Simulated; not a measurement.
# Sr2Br8Mn3, r2SCAN: a self-consistent calculation at fixed positions

Program: an electronic-structure code (development build), plane waves with its own PAW datasets. The cell is a known structure type with other elements put in, then strained and with its atoms displaced. It was generated, and needn't be a real material.

## Input

Lengths are in Å, energies in eV and positions fractional. Keys for the starting density, mixing and convergence are left out.

```yaml
crystal:
  lattice:
    - [8.024167, 0.107346, -0.028301]
    - [-3.919119, 7.027489, 0.175363]
    - [-4.005882, 2.469748, 7.286851]
  atoms:
    - { symbol: Sr, position: [0.175484, 0.835209, 0.499114] }
    - { symbol: Sr, position: [0.823352, 0.128135, 0.567725] }
    - { symbol: Br, position: [0.956382, 0.09911, 0.23801] }
    - { symbol: Br, position: [0.921212, 0.594277, 0.21285] }
    - { symbol: Br, position: [0.449553, 0.122822, 0.22874] }
    - { symbol: Br, position: [0.094597, 0.926843, 0.784082] }
    - { symbol: Br, position: [0.604146, 0.862765, 0.780773] }
    - { symbol: Br, position: [0.089833, 0.38745, 0.811129] }
    - { symbol: Mn, position: [0.481243, 0.995991, 0.010272] }
    - { symbol: Mn, position: [0.998481, 0.466013, 0.976765] }
    - { symbol: Mn, position: [0.499974, 0.481164, 0.008805] }
    - { symbol: Br, position: [0.396572, 0.536371, 0.233553] }
    - { symbol: Br, position: [0.620047, 0.414321, 0.78392] }
kpoints:
  mp_grid: { grid: [3, 3, 3], shift: [0.5, 0.0, 0.5] }
magnetization:
  spin_polarized: false
scf:
  occupations: { method: methfessel_paxton, width: 0.1676 }
  lower_state_search: "off"
hamiltonian:
  pseudopotentials: { kind: paw }
  xc: r2scan
basis:
  ecutwfc: 500
```

## Result

- Free energy: -41171.6568 eV per cell, -3167.0505 eV per atom (its zero depends on the PAW datasets)
- Energy extrapolated to zero smearing: -41171.6544 eV per cell
- Valence electrons: 121
- k-points at the start of the run: 14
- Spin: not polarised

Electrons near each atom are the smooth valence density's integral over a sphere (radii in Å: Sr 1.40, Br 1.40, Mn 1.40). The spheres may overlap, only waves up to 11 Å⁻¹ are summed, and the values aren't ionic charges.

| Atom | Electrons |
|---|---|
| Sr 1 | 7.96 |
| Sr 2 | 8.10 |
| Br 3 | 6.14 |
| Br 4 | 6.07 |
| Br 5 | 6.17 |
| Br 6 | 6.15 |
| Br 7 | 6.22 |
| Br 8 | 6.24 |
| Mn 9 | 13.79 |
| Mn 10 | 14.12 |
| Mn 11 | 13.99 |
| Br 12 | 6.04 |
| Br 13 | 6.06 |

Long-wave Fourier components of the smooth valence density, as its integral over the cell times exp(-iG·r), in electrons:

| h k l | d, Å | Re | Im |
|---|---|---|---|
| 0 0 1 | 7.213 | 35.0 | 3.01 |
| 1 0 0 | 6.743 | -4.88 | -1.26 |
| 0 1 0 | 6.635 | -5.77 | -5.78 |
| 1 -1 -1 | 6.629 | -1.33 | 2.03 |
| 0 1 1 | 6.048 | -23.9 | -4.65 |
| 1 0 -1 | 5.870 | -13.2 | -6.02 |
| 1 -1 0 | 5.742 | -15.3 | 0.11 |
| 1 0 1 | 4.327 | -20.9 | 3.43 |
| 1 -1 -2 | 4.318 | -20.7 | -0.02 |
| 0 1 -1 | 4.206 | -19.8 | -6.36 |
| 1 1 0 | 4.114 | 0.25 | -1.95 |
| 1 -2 -1 | 4.019 | -2.57 | -10.5 |
| 2 -1 -1 | 4.011 | 0.91 | 11.5 |
| 0 1 2 | 3.769 | -6.42 | -6.48 |

This state isn't known to be the ground state.
